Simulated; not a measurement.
# Rb4Sn2As4Se10Hf2, r2SCAN: a self-consistent calculation at fixed positions

Program: an electronic-structure code (development build), plane waves with its own PAW datasets. The cell is a stack of two films. It was generated, and needn't be a real material.

## Input

Lengths are in Å, energies in eV and positions fractional. Keys for the starting density, mixing and convergence are left out.

```yaml
crystal:
  lattice:
    - [7.741387, -0.00237, 0.085903]
    - [-0.065845, -13.197601, 0.05813]
    - [0.082712, -0.034308, 7.453254]
  atoms:
    - { symbol: Rb, position: [0.669873, 0.356054, 0.148412] }
    - { symbol: Rb, position: [0.163207, 0.473046, 0.324996] }
    - { symbol: Rb, position: [0.956065, 0.07592, 0.200604] }
    - { symbol: Rb, position: [0.863204, 0.712925, 0.24275] }
    - { symbol: Sn, position: [0.319823, 0.99237, 0.363582] }
    - { symbol: Sn, position: [0.494825, 0.807058, 0.121817] }
    - { symbol: As, position: [0.336248, 0.203405, 0.266865] }
    - { symbol: As, position: [0.531855, 0.595849, 0.201238] }
    - { symbol: As, position: [0.635768, 0.938582, 0.378552] }
    - { symbol: As, position: [0.210965, 0.875192, 0.103317] }
    - { symbol: Se, position: [0.148419, 0.239685, 0.613975] }
    - { symbol: Se, position: [0.873551, 0.723697, 0.885948] }
    - { symbol: Se, position: [0.110503, 0.424508, 0.822566] }
    - { symbol: Se, position: [0.87771, 0.923246, 0.645808] }
    - { symbol: Se, position: [0.896604, 0.545312, 0.645281] }
    - { symbol: Se, position: [0.124326, 0.040649, 0.831863] }
    - { symbol: Hf, position: [0.893651, 0.237412, 0.846485] }
    - { symbol: Hf, position: [0.080192, 0.734563, 0.581392] }
    - { symbol: Se, position: [0.62394, 0.121255, 0.700282] }
    - { symbol: Se, position: [0.354458, 0.617483, 0.752034] }
    - { symbol: Se, position: [0.370604, 0.81996, 0.773123] }
    - { symbol: Se, position: [0.645713, 0.328635, 0.716303] }
kpoints:
  mp_grid: { grid: [3, 2, 3], shift: [0.0, 0.0, 0.5] }
magnetization:
  spin_polarized: false
scf:
  occupations: { method: methfessel_paxton, width: 0.1193 }
  lower_state_search: "off"
hamiltonian:
  pseudopotentials: { kind: paw }
  xc: r2scan
basis:
  ecutwfc: 500
```

## Result

- Free energy: -130892.3297 eV per cell, -5949.6513 eV per atom (its zero depends on the PAW datasets)
- Energy extrapolated to zero smearing: -130892.3252 eV per cell
- Valence electrons: 336
- k-points at the start of the run: 10
- Spin: not polarised

Electrons near each atom are the smooth valence density's integral over a sphere (radii in Å: Rb 1.40, Sn 1.40, As 1.40, Se 1.40, Hf 1.40). The spheres may overlap, only waves up to 11 Å⁻¹ are summed, and the values aren't ionic charges.

| Atom | Electrons |
|---|---|
| Rb 1 | 7.48 |
| Rb 2 | 7.46 |
| Rb 3 | 7.51 |
| Rb 4 | 7.62 |
| Sn 5 | 12.19 |
| Sn 6 | 12.26 |
| As 7 | 13.71 |
| As 8 | 13.79 |
| As 9 | 13.92 |
| As 10 | 14.08 |
| Se 11 | 14.84 |
| Se 12 | 14.92 |
| Se 13 | 14.78 |
| Se 14 | 14.75 |
| Se 15 | 14.83 |
| Se 16 | 14.76 |
| Hf 17 | 23.84 |
| Hf 18 | 23.60 |
| Se 19 | 14.74 |
| Se 20 | 14.73 |
| Se 21 | 14.84 |
| Se 22 | 14.95 |

Long-wave Fourier components of the smooth valence density, as its integral over the cell times exp(-iG·r), in electrons:

| h k l | d, Å | Re | Im |
|---|---|---|---|
| 0 1 0 | 13.197 | 23.3 | 20.1 |
| 1 0 0 | 7.740 | 32.8 | -15.0 |
| 0 0 1 | 7.452 | -8.48 | 68.3 |
| 1 -1 0 | 6.691 | -24.3 | -3.17 |
| 1 1 0 | 6.662 | 10.1 | -15.5 |
| 0 2 0 | 6.599 | -38.5 | 0.27 |
| 0 1 1 | 6.514 | 11.8 | -19.6 |
| 0 1 -1 | 6.464 | -24.3 | 13.4 |
| 1 0 1 | 5.429 | -20.1 | 63.4 |
| 1 0 -1 | 5.309 | 6.83 | -54.2 |
| 1 -2 0 | 5.033 | -13.0 | -0.93 |
| 1 1 1 | 5.026 | 14.3 | -16.1 |
| 1 -1 1 | 5.015 | -5.50 | -21.1 |
| 1 2 0 | 5.010 | -10.2 | -9.99 |

This state isn't known to be the ground state.
